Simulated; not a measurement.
# Cr2Ce2S4O2, PBE: a self-consistent calculation at fixed positions

Program: an electronic-structure code (development build), plane waves with its own PAW datasets. The cell is strained, with displaced atoms. It was generated, and needn't be a real material.

## Input

Lengths are in Å, energies in eV and positions fractional. Keys for the starting density, mixing and convergence are left out.

```yaml
crystal:
  lattice:
    - [0.042539, 0.011681, 3.768837]
    - [-0.066776, -7.956321, -0.024969]
    - [5.978126, 0.061482, 1.950576]
  atoms:
    - { symbol: Cr, position: [0.479583, 0.506046, 0.996115] }
    - { symbol: Cr, position: [0.030751, 0.998122, 0.021167] }
    - { symbol: Ce, position: [0.252287, 0.788149, 0.465146] }
    - { symbol: Ce, position: [0.778468, 0.196673, 0.489816] }
    - { symbol: S, position: [0.572728, 0.788515, 0.917523] }
    - { symbol: S, position: [0.482207, 0.175819, 0.106653] }
    - { symbol: O, position: [0.841203, 0.937197, 0.317674] }
    - { symbol: O, position: [0.133612, 0.069454, 0.672874] }
    - { symbol: S, position: [0.864272, 0.557317, 0.2833] }
    - { symbol: S, position: [0.095993, 0.480842, 0.754656] }
kpoints:
  mp_grid: { grid: [5, 3, 3], shift: [0.0, 0.0, 0.5] }
magnetization:
  spin_polarized: false
scf:
  occupations: { method: fermi_dirac }
  lower_state_search: "off"
hamiltonian:
  pseudopotentials: { kind: paw }
  xc: pbe
basis:
  ecutwfc: 420
```

## Result

- Free energy: -24660.3983 eV per cell, -2466.0398 eV per atom (its zero depends on the PAW datasets)
- Energy extrapolated to zero smearing: -24660.0345 eV per cell
- Valence electrons: 88
- k-points at the start of the run: 23
- Spin: not polarised

Electrons near each atom are the smooth valence density's integral over a sphere (radii in Å: Cr 1.40, Ce 1.40, S 1.32, O 0.95). The spheres may overlap, only waves up to 11 Å⁻¹ are summed, and the values aren't ionic charges.

| Atom | Electrons |
|---|---|
| Cr 1 | 13.32 |
| Cr 2 | 13.63 |
| Ce 3 | 9.30 |
| Ce 4 | 9.33 |
| S 5 | 5.35 |
| S 6 | 5.39 |
| O 7 | 5.75 |
| O 8 | 5.62 |
| S 9 | 5.37 |
| S 10 | 5.35 |

Long-wave Fourier components of the smooth valence density, as its integral over the cell times exp(-iG·r), in electrons:

| h k l | d, Å | Re | Im |
|---|---|---|---|
| 0 1 0 | 7.955 | 9.66 | 2.36 |
| 0 0 1 | 5.955 | 9.12 | -4.54 |
| 0 1 -1 | 4.808 | -8.27 | 4.70 |
| 0 1 1 | 4.728 | -3.02 | -2.60 |
| 0 2 0 | 3.978 | 18.4 | -4.96 |
| 1 0 1 | 3.616 | -0.17 | -2.86 |
| 1 0 0 | 3.570 | 5.53 | -1.21 |
| 0 2 -1 | 3.335 | 19.9 | 0.02 |
| 1 -1 1 | 3.306 | 20.8 | -0.56 |
| 0 2 1 | 3.281 | 22.8 | 0.88 |
| 1 1 1 | 3.278 | 13.5 | -1.96 |
| 1 -1 0 | 3.257 | 14.2 | 1.16 |
| 1 1 0 | 3.256 | 22.9 | -1.12 |
| 0 0 2 | 2.978 | 18.3 | 1.18 |

This state isn't known to be the ground state.
